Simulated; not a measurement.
# Fe3Sc7C3, revPBE: a self-consistent calculation at fixed positions

Program: an electronic-structure code (development build), plane waves with its own PAW datasets. The system is an isolated atom, molecule or cluster in a periodic box.

## Input

Lengths are in Å, energies in eV and positions fractional. Keys for the starting density, mixing and convergence are left out.

```yaml
crystal:
  lattice:
    - [17.378863, 0.0, 0.0]
    - [0.0, 17.378863, 0.0]
    - [0.0, 0.0, 17.378863]
  atoms:
    - { symbol: Fe, position: [0.5, 0.5, 0.5], spin: 4 }
    - { symbol: Sc, position: [0.597082278, 0.373728777, 0.5] }
    - { symbol: Sc, position: [0.402917722, 0.373728777, 0.5] }
    - { symbol: Sc, position: [0.402917722, 0.626271223, 0.5] }
    - { symbol: Sc, position: [0.402917722, 0.5, 0.36831722] }
    - { symbol: Sc, position: [0.597082278, 0.626271223, 0.5] }
    - { symbol: C, position: [0.5, 0.415499297, 0.412718068] }
    - { symbol: Fe, position: [0.305835445, 0.5, 0.5], spin: 4 }
    - { symbol: Sc, position: [0.597082278, 0.5, 0.63168278] }
    - { symbol: Sc, position: [0.402917722, 0.5, 0.63168278] }
    - { symbol: C, position: [0.5, 0.415499297, 0.587281932] }
    - { symbol: Fe, position: [0.694164555, 0.5, 0.5], spin: 4 }
    - { symbol: C, position: [0.5, 0.584500703, 0.412718068] }
kpoints:
  mp_grid: { grid: [1, 1, 1], shift: [0.0, 0.0, 0.0] }
magnetization:
  spin_polarized: true
scf:
  occupations: { method: fermi_dirac }
hamiltonian:
  pseudopotentials: { kind: paw }
  xc: revpbe
basis:
  ecutwfc: 420
```

## Result

- Free energy: -29163.6386 eV per cell, -2243.3568 eV per atom (its zero depends on the PAW datasets)
- Energy extrapolated to zero smearing: -29163.4201 eV per cell
- Valence electrons: 137
- k-points at the start of the run: 1
- Spin: collinear
- Total spin moment of the cell: about 5.6 μB

Electrons near each atom are the smooth valence density's integral over a sphere (radii in Å: Fe 1.40, Sc 1.40, C 1.06). The spheres may overlap, only waves up to 11 Å⁻¹ are summed, and the values aren't ionic charges. The spin moments are the program's own, from other spheres that don't overlap.

| Atom | Electrons | Spin moment, μB |
|---|---|---|
| Fe 1 | 15.89 | 1.91 |
| Sc 2 | 9.50 | -0.19 |
| Sc 3 | 9.53 | -0.21 |
| Sc 4 | 9.47 | -0.24 |
| Sc 5 | 9.49 | -0.13 |
| Sc 6 | 9.43 | -0.20 |
| C 7 | 3.45 | -0.02 |
| Fe 8 | 15.17 | 2.65 |
| Sc 9 | 9.44 | -0.21 |
| Sc 10 | 9.43 | -0.24 |
| C 11 | 3.56 | 0.02 |
| Fe 12 | 15.08 | 2.87 |
| C 13 | 3.45 | 0.02 |

Long-wave Fourier components of the smooth valence density, as its integral over the cell times exp(-iG·r), in electrons:

| h k l | d, Å | Re | Im |
|---|---|---|---|
| 0 0 1 | 17.379 | -123 | 5.81 |
| 0 1 0 | 17.379 | -120 | -1.94 |
| 1 0 0 | 17.379 | -100 | -6.11 |
| 0 1 1 | 12.289 | 108 | -4.26 |
| 0 1 -1 | 12.289 | 106 | 7.54 |
| 1 0 1 | 12.289 | 84.1 | -0.09 |
| 1 0 -1 | 12.289 | 92.8 | 8.38 |
| 1 1 0 | 12.289 | 86.7 | 7.92 |
| 1 -1 0 | 12.289 | 86.8 | 4.02 |
| 1 1 1 | 10.034 | -72.5 | -1.31 |
| 1 1 -1 | 10.034 | -78.9 | -10.1 |
| 1 -1 1 | 10.034 | -70.5 | 2.00 |
| 1 -1 -1 | 10.034 | -80.9 | -6.81 |
| 0 0 2 | 8.689 | 88.9 | -6.69 |

This state isn't known to be the ground state.
